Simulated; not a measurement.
# RuLuBa2O6, PBE: a self-consistent calculation at fixed positions

Program: an electronic-structure code (development build), plane waves with its own PAW datasets. The cell is a known structure type with other elements put in, at an estimated volume. It was generated, and needn't be a real material.

## Input

Lengths are in Å, energies in eV and positions fractional. Keys for the starting density, mixing and convergence are left out.

```yaml
crystal:
  lattice:
    - [0.0, 4.16743991, 4.16743991]
    - [4.16743991, 0.0, 4.16743991]
    - [4.16743991, 4.16743991, 0.0]
  atoms:
    - { symbol: Ru, position: [0.0, 0.0, 0.0], spin: 2.0 }
    - { symbol: Lu, position: [0.5, 0.5, 0.5] }
    - { symbol: Ba, position: [0.25, 0.25, 0.25] }
    - { symbol: Ba, position: [0.75, 0.75, 0.75] }
    - { symbol: O, position: [0.763951016, 0.236048984, 0.236048984] }
    - { symbol: O, position: [0.236048984, 0.763951016, 0.763951016] }
    - { symbol: O, position: [0.236048984, 0.763951016, 0.236048984] }
    - { symbol: O, position: [0.763951016, 0.236048984, 0.763951016] }
    - { symbol: O, position: [0.236048984, 0.236048984, 0.763951016] }
    - { symbol: O, position: [0.763951016, 0.763951016, 0.236048984] }
kpoints:
  mp_grid: { grid: [4, 4, 4], shift: [0.0, 0.0, 0.0] }
magnetization:
  spin_polarized: true
scf:
  occupations: { method: fermi_dirac, width: 0.0687 }
hamiltonian:
  pseudopotentials: { kind: paw }
  xc: pbe
basis:
  ecutwfc: 420
```

## Result

- Free energy: -35924.4969 eV per cell, -3592.4497 eV per atom (its zero depends on the PAW datasets)
- Energy extrapolated to zero smearing: -35924.4878 eV per cell
- Valence electrons: 97
- k-points at the start of the run: 8
- Spin: collinear
- Total spin moment of the cell: about 2.9 μB

Electrons near each atom are the smooth valence density's integral over a sphere (radii in Å: Ru 1.40, Lu 1.40, Ba 1.40, O 0.95). The spheres may overlap, only waves up to 11 Å⁻¹ are summed, and the values aren't ionic charges. The spin moments are the program's own, from other spheres that don't overlap.

| Atom | Electrons | Spin moment, μB |
|---|---|---|
| Ru 1 | 15.76 | 1.45 |
| Lu 2 | 23.22 | 0.01 |
| Ba 3 | 7.37 | 0.01 |
| Ba 4 | 7.37 | 0.01 |
| O 5 | 5.68 | 0.12 |
| O 6 | 5.68 | 0.12 |
| O 7 | 5.68 | 0.12 |
| O 8 | 5.68 | 0.12 |
| O 9 | 5.68 | 0.12 |
| O 10 | 5.68 | 0.12 |

Long-wave Fourier components of the smooth valence density, as its integral over the cell times exp(-iG·r), in electrons:

| h k l | d, Å | Re | Im |
|---|---|---|---|
| 0 0 1 | 4.812 | -5.52 | 0.00 |
| 0 1 0 | 4.812 | -5.52 | 0.00 |
| 1 0 0 | 4.812 | -5.52 | 0.00 |
| 1 1 1 | 4.812 | -5.52 | 0.00 |
| 0 1 1 | 4.167 | 31.5 | 0.00 |
| 1 0 1 | 4.167 | 31.5 | 0.00 |
| 1 1 0 | 4.167 | 31.5 | 0.00 |
| 0 1 -1 | 2.947 | 24.2 | 0.00 |
| 1 0 -1 | 2.947 | 24.2 | 0.00 |
| 1 1 2 | 2.947 | 24.2 | 0.00 |
| 1 2 1 | 2.947 | 24.2 | 0.00 |
| 1 -1 0 | 2.947 | 24.2 | 0.00 |
| 2 1 1 | 2.947 | 24.2 | 0.00 |
| 0 1 2 | 2.513 | -8.17 | 0.00 |

This state isn't known to be the ground state.
